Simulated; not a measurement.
# Cu4CdHo, PBE: a self-consistent calculation at fixed positions

Program: an electronic-structure code (development build), plane waves with its own PAW datasets. The cell is strained, with displaced atoms. It was generated, and needn't be a real material.

## Input

Lengths are in Å, energies in eV and positions fractional. Keys for the starting density, mixing and convergence are left out.

```yaml
crystal:
  lattice:
    - [-0.079854, 3.512748, 3.517534]
    - [3.507187, -0.09489, 3.53257]
    - [3.47112, 3.491717, -0.058823]
  atoms:
    - { symbol: Cu, position: [0.350393, 0.28198, 0.477934] }
    - { symbol: Cu, position: [0.921157, 0.361336, 0.319116] }
    - { symbol: Cu, position: [0.369806, 0.38096, 0.876545] }
    - { symbol: Cu, position: [0.476915, 0.771783, 0.359722] }
    - { symbol: Cd, position: [0.027089, 0.025099, 0.957725] }
    - { symbol: Ho, position: [0.794604, 0.637072, 0.701909] }
kpoints:
  mp_grid: { grid: [4, 4, 5], shift: [0.5, 0.0, 0.0] }
magnetization:
  spin_polarized: true
scf:
  occupations: { method: fermi_dirac, width: 0.1012 }
hamiltonian:
  pseudopotentials: { kind: paw }
  xc: pbe
basis:
  ecutwfc: 420
```

## Result

- Free energy: -46072.4875 eV per cell, -7678.7479 eV per atom (its zero depends on the PAW datasets)
- Energy extrapolated to zero smearing: -46072.4161 eV per cell
- Valence electrons: 117
- k-points at the start of the run: 40
- Spin: collinear
- Total spin moment of the cell: about 3.7 μB

Electrons near each atom are the smooth valence density's integral over a sphere (radii in Å: Cu 1.40, Cd 1.40, Ho 1.40). The spheres may overlap, only waves up to 11 Å⁻¹ are summed, and the values aren't ionic charges. The spin moments are the program's own, from other spheres that don't overlap.

| Atom | Electrons | Spin moment, μB |
|---|---|---|
| Cu 1 | 19.04 | 0.01 |
| Cu 2 | 19.00 | 0.00 |
| Cu 3 | 18.90 | 0.00 |
| Cu 4 | 18.87 | 0.00 |
| Cd 5 | 19.07 | 0.00 |
| Ho 6 | 19.31 | 3.62 |

Long-wave Fourier components of the smooth valence density, as its integral over the cell times exp(-iG·r), in electrons:

| h k l | d, Å | Re | Im |
|---|---|---|---|
| 0 1 0 | 4.148 | -18.4 | -13.7 |
| 1 0 0 | 4.125 | -2.39 | -6.88 |
| 0 0 1 | 4.092 | -11.2 | 1.38 |
| 1 1 1 | 4.003 | 1.99 | 8.34 |
| 1 1 0 | 3.554 | -13.1 | -14.8 |
| 1 0 1 | 3.548 | 16.6 | -2.98 |
| 0 1 1 | 3.527 | 11.1 | -8.45 |
| 1 -1 0 | 2.544 | 27.7 | 3.06 |
| 0 1 -1 | 2.538 | 14.3 | 2.27 |
| 1 0 -1 | 2.520 | 15.6 | -3.41 |
| 1 2 1 | 2.487 | 18.9 | -5.94 |
| 2 1 1 | 2.485 | 20.4 | -5.48 |
| 1 1 2 | 2.461 | 17.3 | 28.3 |
| 1 -1 1 | 2.168 | 32.4 | 26.4 |

This state isn't known to be the ground state. An open f shell has many self-consistent states, and a run often ends in a higher one.
